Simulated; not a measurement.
# Os4Se4, PBE +U: a self-consistent calculation at fixed positions

Program: an electronic-structure code (development build), plane waves with its own PAW datasets. The cell is a known structure type with other elements put in, at an estimated volume. It was generated, and needn't be a real material.

## Input

Lengths are in Å, energies in eV and positions fractional. Keys for the starting density, mixing and convergence are left out.

```yaml
crystal:
  lattice:
    - [-3.570573, 3.570573, 3.11646]
    - [3.570573, -3.570573, 3.11646]
    - [3.570573, 3.570573, -3.11646]
  atoms:
    - { symbol: Os, position: [0.25, 0.25, 0.0] }
    - { symbol: Os, position: [0.75, 0.75, 0.0] }
    - { symbol: Os, position: [0.75, 0.25, 0.5] }
    - { symbol: Os, position: [0.25, 0.75, 0.5] }
    - { symbol: Se, position: [0.679, 0.179, 0.858] }
    - { symbol: Se, position: [0.179, 0.321, 0.5] }
    - { symbol: Se, position: [0.321, 0.821, 0.142] }
    - { symbol: Se, position: [0.821, 0.679, 0.5] }
kpoints:
  mp_grid: { grid: [4, 4, 4], shift: [0.0, 0.0, 0.0] }
magnetization:
  spin_polarized: false
scf:
  occupations: { method: tetrahedron }
  lower_state_search: "off"
hamiltonian:
  pseudopotentials: { kind: paw }
  xc: pbe
  hubbard:
    projectors: all-electron-ortho-atomic
    sites: [{ species: Os, l: d, u_eff: 1.38 }]
basis:
  ecutwfc: 420
```

## Result

- Free energy: -67399.4816 eV per cell, -8424.9352 eV per atom (its zero depends on the PAW datasets)
- Valence electrons: 128
- k-points at the start of the run: 13
- Spin: not polarised

Electrons near each atom are the smooth valence density's integral over a sphere (radii in Å: Os 1.40, Se 1.40). The spheres may overlap, only waves up to 11 Å⁻¹ are summed, and the values aren't ionic charges.

| Atom | Electrons |
|---|---|
| Os 1 | 14.36 |
| Os 2 | 14.36 |
| Os 3 | 15.01 |
| Os 4 | 15.01 |
| Se 5 | 15.14 |
| Se 6 | 15.14 |
| Se 7 | 15.14 |
| Se 8 | 15.14 |

Eigenvalues of the Hubbard occupation matrices (for one spin):

- Os 1 5d: 0.61 0.70 0.74 0.77 0.77
- Os 2 5d: 0.61 0.70 0.74 0.77 0.77
- Os 3 5d: 0.68 0.68 0.69 0.71 0.81
- Os 4 5d: 0.68 0.68 0.69 0.71 0.81

Long-wave Fourier components of the smooth valence density, as its integral over the cell times exp(-iG·r), in electrons:

| h k l | d, Å | Re | Im |
|---|---|---|---|
| 0 0 1 | 5.050 | -10.0 | 0.00 |
| 1 -1 0 | 5.050 | -10.0 | 0.00 |
| 1 -1 1 | 3.571 | 12.4 | 0.00 |
| 1 -1 -1 | 3.571 | 12.4 | 0.00 |
| 1 1 -1 | 3.116 | 6.48 | 0.00 |
| 0 1 1 | 2.842 | 29.3 | 0.00 |
| 0 1 -2 | 2.842 | -29.3 | 0.00 |
| 1 0 1 | 2.842 | -29.3 | 0.00 |
| 1 0 -2 | 2.842 | 29.3 | 0.00 |
| 1 -2 0 | 2.842 | -29.3 | 0.00 |
| 1 -2 1 | 2.842 | 29.3 | 0.00 |
| 2 -1 0 | 2.842 | 29.3 | 0.00 |
| 2 -1 -1 | 2.842 | -29.3 | 0.00 |
| 0 2 -1 | 2.652 | -7.17 | 0.00 |

This state isn't known to be the ground state.
